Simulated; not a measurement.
# Lu, a composed functional: a self-consistent calculation at fixed positions

Program: an electronic-structure code (development build), plane waves with its own PAW datasets. The system is an isolated atom, molecule or cluster in a periodic box.

## Input

Lengths are in Å, energies in eV and positions fractional. Keys for the starting density, mixing and convergence are left out.

```yaml
crystal:
  lattice:
    - [7.561727, 0.0, 0.0]
    - [0.0, 8.111444, 0.0]
    - [0.0, 0.0, 8.058895]
  atoms:
    - { symbol: Lu, position: [0.5, 0.5, 0.5], spin: 1.0 }
kpoints:
  mp_grid: { grid: [1, 1, 1], shift: [0, 0, 0] }
magnetization:
  spin_polarized: true
scf:
  occupations: { method: gaussian, width: 0.1109 }
hamiltonian:
  pseudopotentials: { kind: paw }
  xc: { preset: r2scan0, exx: 0.141 }
basis:
  ecutwfc: 500
```

## Result

- Free energy: -14737.1181 eV per cell, -14737.1181 eV per atom (its zero depends on the PAW datasets)
- Valence electrons: 25
- k-points at the start of the run: 1
- Spin: collinear
- Total spin moment of the cell: about 1.0 μB

Electrons near each atom are the smooth valence density's integral over a sphere (radii in Å: Lu 1.40). The spheres may overlap, only waves up to 11 Å⁻¹ are summed, and the values aren't ionic charges. The spin moments are the program's own, from other spheres that don't overlap.

| Atom | Electrons | Spin moment, μB |
|---|---|---|
| Lu 1 | 22.70 | 0.98 |

Long-wave Fourier components of the smooth valence density, as its integral over the cell times exp(-iG·r), in electrons:

| h k l | d, Å | Re | Im |
|---|---|---|---|
| 0 1 0 | 8.111 | -23.3 | 0.00 |
| 0 0 1 | 8.059 | -23.2 | 0.00 |
| 1 0 0 | 7.562 | -22.9 | 0.00 |
| 0 1 1 | 5.717 | 21.9 | 0.00 |
| 0 1 -1 | 5.717 | 21.9 | 0.00 |
| 1 1 0 | 5.531 | 21.7 | 0.00 |
| 1 -1 0 | 5.531 | 21.7 | 0.00 |
| 1 0 1 | 5.514 | 21.5 | 0.00 |
| 1 0 -1 | 5.514 | 21.5 | 0.00 |
| 1 1 1 | 4.560 | -20.5 | 0.00 |
| 1 1 -1 | 4.560 | -20.5 | 0.00 |
| 1 -1 1 | 4.560 | -20.5 | 0.00 |
| 1 -1 -1 | 4.560 | -20.5 | 0.00 |
| 0 2 0 | 4.056 | 19.9 | 0.00 |

This state isn't known to be the ground state.
